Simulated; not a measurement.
# Y3Ag3Mg3, r2SCAN: a self-consistent calculation at fixed positions

Program: an electronic-structure code (development build), plane waves with its own PAW datasets. The cell is strained, with displaced atoms. It was generated, and needn't be a real material.

## Input

Lengths are in Å, energies in eV and positions fractional. Keys for the starting density, mixing and convergence are left out.

```yaml
crystal:
  lattice:
    - [3.853892, 7.008199, 0.33133]
    - [-3.875199, 7.020501, 0.267438]
    - [0.034511, 0.186725, 4.155648]
  atoms:
    - { symbol: "Y", position: [0.59182, 0.404255, 0.537762] }
    - { symbol: "Y", position: [0.395812, 0.016755, 0.484076] }
    - { symbol: "Y", position: [0.987884, 0.599013, 0.477878] }
    - { symbol: Ag, position: [0.301554, 0.340461, 0.997218] }
    - { symbol: Ag, position: [0.632525, 0.689234, 0.026701] }
    - { symbol: Ag, position: [0.038517, 0.99029, 0.524738] }
    - { symbol: Mg, position: [0.24776, 0.749086, 0.0065] }
    - { symbol: Mg, position: [0.759179, 0.000721, 0.022717] }
    - { symbol: Mg, position: [0.973583, 0.270225, 0.001097] }
kpoints:
  mp_grid: { grid: [3, 3, 4], shift: [0.0, 0.0, 0.5] }
magnetization:
  spin_polarized: false
scf:
  occupations: { method: fermi_dirac }
  lower_state_search: "off"
hamiltonian:
  pseudopotentials: { kind: paw }
  xc: r2scan
basis:
  ecutwfc: 500
```

## Result

- Free energy: -40172.2912 eV per cell, -4463.5879 eV per atom (its zero depends on the PAW datasets)
- Energy extrapolated to zero smearing: -40172.1748 eV per cell
- Valence electrons: 120
- k-points at the start of the run: 18
- Spin: not polarised

Electrons near each atom are the smooth valence density's integral over a sphere (radii in Å: Y 1.40, Ag 1.40, Mg 1.40). The spheres may overlap, only waves up to 11 Å⁻¹ are summed, and the values aren't ionic charges.

| Atom | Electrons |
|---|---|
| Y 1 | 8.69 |
| Y 2 | 8.73 |
| Y 3 | 8.70 |
| Ag 4 | 18.14 |
| Ag 5 | 18.13 |
| Ag 6 | 18.16 |
| Mg 7 | 8.96 |
| Mg 8 | 8.86 |
| Mg 9 | 8.91 |

Long-wave Fourier components of the smooth valence density, as its integral over the cell times exp(-iG·r), in electrons:

| h k l | d, Å | Re | Im |
|---|---|---|---|
| 1 1 0 | 6.994 | 2.14 | -4.92 |
| 0 1 0 | 6.777 | 3.54 | 1.77 |
| 1 0 0 | 6.752 | 3.48 | -6.20 |
| 0 0 1 | 4.144 | 18.6 | -1.50 |
| 1 2 0 | 4.000 | 28.0 | 2.26 |
| 2 1 0 | 3.985 | 26.5 | 1.48 |
| 1 -1 0 | 3.864 | 25.0 | 4.73 |
| 1 1 1 | 3.710 | -16.9 | 6.48 |
| 1 0 1 | 3.625 | -13.5 | 3.45 |
| 0 1 1 | 3.579 | -12.7 | 1.42 |
| 2 2 0 | 3.497 | 5.48 | -6.70 |
| 0 1 -1 | 3.492 | -20.0 | -0.10 |
| 1 0 -1 | 3.445 | -17.5 | -0.50 |
| 1 1 -1 | 3.435 | -14.7 | -4.29 |

This state isn't known to be the ground state.
